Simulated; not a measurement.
# Nd2Cr2O8, r2SCAN: a self-consistent calculation at fixed positions

Program: an electronic-structure code (development build), plane waves with its own PAW datasets. The cell matches entry 1008134 of the Crystallography Open Database, at 1.001 times its volume per atom.

## Input

Lengths are in Å, energies in eV and positions fractional. Keys for the starting density, mixing and convergence are left out.

```yaml
crystal:
  lattice:
    - [-3.65641968, 3.65641968, 3.20180533]
    - [3.65641968, -3.65641968, 3.20180533]
    - [3.65641968, 3.65641968, -3.20180533]
  atoms:
    - { symbol: Nd, position: [0.0, 0.0, 0.0] }
    - { symbol: Nd, position: [0.75, 0.25, 0.5] }
    - { symbol: Cr, position: [0.5, 0.5, 0.0] }
    - { symbol: Cr, position: [0.25, 0.75, 0.5] }
    - { symbol: O, position: [0.514, 0.332, 0.182] }
    - { symbol: O, position: [0.082, 0.4, 0.318] }
    - { symbol: O, position: [0.15, 0.332, 0.818] }
    - { symbol: O, position: [0.082, 0.764, 0.682] }
    - { symbol: O, position: [0.236, 0.918, 0.318] }
    - { symbol: O, position: [0.668, 0.486, 0.818] }
    - { symbol: O, position: [0.6, 0.918, 0.682] }
    - { symbol: O, position: [0.668, 0.85, 0.182] }
kpoints:
  mp_grid: { grid: [4, 4, 4], shift: [0.5, 0.5, 0.5] }
magnetization:
  spin_polarized: false
scf:
  occupations: { method: cold, width: 0.047 }
hamiltonian:
  pseudopotentials: { kind: paw }
  xc: r2scan
basis:
  ecutwfc: 500
```

## Result

- Free energy: -26010.6106 eV per cell, -2167.5509 eV per atom (its zero depends on the PAW datasets)
- Energy extrapolated to zero smearing: -26010.6076 eV per cell
- Valence electrons: 104
- k-points at the start of the run: 32 (the crystal's symmetry wasn't imposed)
- Spin: not polarised

Electrons near each atom are the smooth valence density's integral over a sphere (radii in Å: Nd 1.40, Cr 1.40, O 0.95). The spheres may overlap, only waves up to 11 Å⁻¹ are summed, and the values aren't ionic charges.

| Atom | Electrons |
|---|---|
| Nd 1 | 11.46 |
| Nd 2 | 11.46 |
| Cr 3 | 15.91 |
| Cr 4 | 15.91 |
| O 5 | 5.73 |
| O 6 | 5.73 |
| O 7 | 5.73 |
| O 8 | 5.73 |
| O 9 | 5.73 |
| O 10 | 5.73 |
| O 11 | 5.73 |
| O 12 | 5.73 |

Long-wave Fourier components of the smooth valence density, as its integral over the cell times exp(-iG·r), in electrons:

| h k l | d, Å | Re | Im |
|---|---|---|---|
| 0 1 0 | 4.818 | -3.63 | 3.63 |
| 0 1 -1 | 4.818 | -3.63 | -3.63 |
| 1 0 0 | 4.818 | -3.63 | -3.63 |
| 1 0 -1 | 4.818 | -3.63 | 3.63 |
| 1 -1 1 | 3.656 | 43.3 | 0.00 |
| 1 -1 -1 | 3.656 | 43.3 | 0.00 |
| 0 1 1 | 2.913 | -9.87 | -9.86 |
| 0 1 -2 | 2.913 | -9.86 | 9.87 |
| 1 0 1 | 2.913 | -9.87 | 9.86 |
| 1 0 -2 | 2.913 | -9.86 | -9.87 |
| 1 -2 0 | 2.913 | -9.87 | 9.86 |
| 1 -2 1 | 2.913 | -9.86 | -9.87 |
| 2 -1 0 | 2.913 | -9.87 | 9.86 |
| 2 -1 -1 | 2.913 | -9.86 | -9.87 |

This state isn't known to be the ground state.
